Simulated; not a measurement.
# Ba6N4Ge4, LDA: a self-consistent calculation at fixed positions

Program: an electronic-structure code (development build), plane waves with its own PAW datasets. The cell is disordered. It was generated, and needn't be a real material.

## Input

Lengths are in Å, energies in eV and positions fractional. Keys for the starting density, mixing and convergence are left out.

```yaml
crystal:
  lattice:
    - [7.544158, -0.023831, 0.478132]
    - [-0.590511, 7.305857, 0.626594]
    - [0.71137, -0.338371, 7.007514]
  atoms:
    - { symbol: Ba, position: [0.473843, 0.575623, 0.078945] }
    - { symbol: Ba, position: [0.756823, 0.22196, 0.572789] }
    - { symbol: "N", position: [0.026532, 0.11792, 0.767763] }
    - { symbol: "N", position: [0.364183, 0.137782, 0.288386] }
    - { symbol: "N", position: [0.114985, 0.960737, 0.560406] }
    - { symbol: "N", position: [0.202591, 0.517935, 0.866773] }
    - { symbol: Ge, position: [0.71178, 0.909139, 0.296485] }
    - { symbol: Ge, position: [0.078741, 0.265052, 0.029171] }
    - { symbol: Ge, position: [0.767461, 0.998282, 0.945731] }
    - { symbol: Ge, position: [0.652454, 0.231474, 0.169856] }
    - { symbol: Ba, position: [0.908092, 0.658594, 0.760978] }
    - { symbol: Ba, position: [0.988797, 0.609047, 0.251879] }
    - { symbol: Ba, position: [0.343015, 0.992615, 0.860501] }
    - { symbol: Ba, position: [0.484558, 0.611381, 0.569411] }
kpoints:
  mp_grid: { grid: [3, 3, 3], shift: [0.0, 0.5, 0.5] }
magnetization:
  spin_polarized: false
scf:
  occupations: { method: fermi_dirac }
  lower_state_search: "off"
hamiltonian:
  pseudopotentials: { kind: paw }
  xc: lda
basis:
  ecutwfc: 420
```

## Result

- Free energy: -53029.3335 eV per cell, -3787.8095 eV per atom (its zero depends on the PAW datasets)
- Energy extrapolated to zero smearing: -53029.1623 eV per cell
- Valence electrons: 136
- k-points at the start of the run: 14
- Spin: not polarised

Electrons near each atom are the smooth valence density's integral over a sphere (radii in Å: Ba 1.40, N 1.02, Ge 1.40). The spheres may overlap, only waves up to 11 Å⁻¹ are summed, and the values aren't ionic charges.

| Atom | Electrons |
|---|---|
| Ba 1 | 7.47 |
| Ba 2 | 7.47 |
| N 3 | 4.49 |
| N 4 | 4.26 |
| N 5 | 4.29 |
| N 6 | 4.54 |
| Ge 7 | 12.96 |
| Ge 8 | 12.73 |
| Ge 9 | 13.05 |
| Ge 10 | 12.97 |
| Ba 11 | 7.47 |
| Ba 12 | 7.44 |
| Ba 13 | 7.39 |
| Ba 14 | 7.44 |

Long-wave Fourier components of the smooth valence density, as its integral over the cell times exp(-iG·r), in electrons:

| h k l | d, Å | Re | Im |
|---|---|---|---|
| 1 0 0 | 7.431 | 3.50 | 22.2 |
| 0 1 0 | 7.327 | 16.3 | -10.6 |
| 0 0 1 | 6.950 | 23.6 | -7.31 |
| 1 0 1 | 5.559 | 20.8 | 11.4 |
| 1 -1 0 | 5.451 | -0.59 | 21.1 |
| 0 1 1 | 5.153 | -4.00 | -14.8 |
| 1 1 0 | 5.012 | -0.58 | 13.3 |
| 0 1 -1 | 4.939 | 9.54 | -13.8 |
| 1 0 -1 | 4.701 | -8.43 | -14.7 |
| 1 -1 1 | 4.491 | 0.28 | 23.4 |
| 1 1 1 | 4.369 | 6.29 | 13.6 |
| 1 -1 -1 | 4.112 | -0.46 | 11.4 |
| 1 1 -1 | 3.817 | -20.2 | -3.38 |
| 2 0 0 | 3.716 | -8.81 | -13.2 |

This state isn't known to be the ground state.
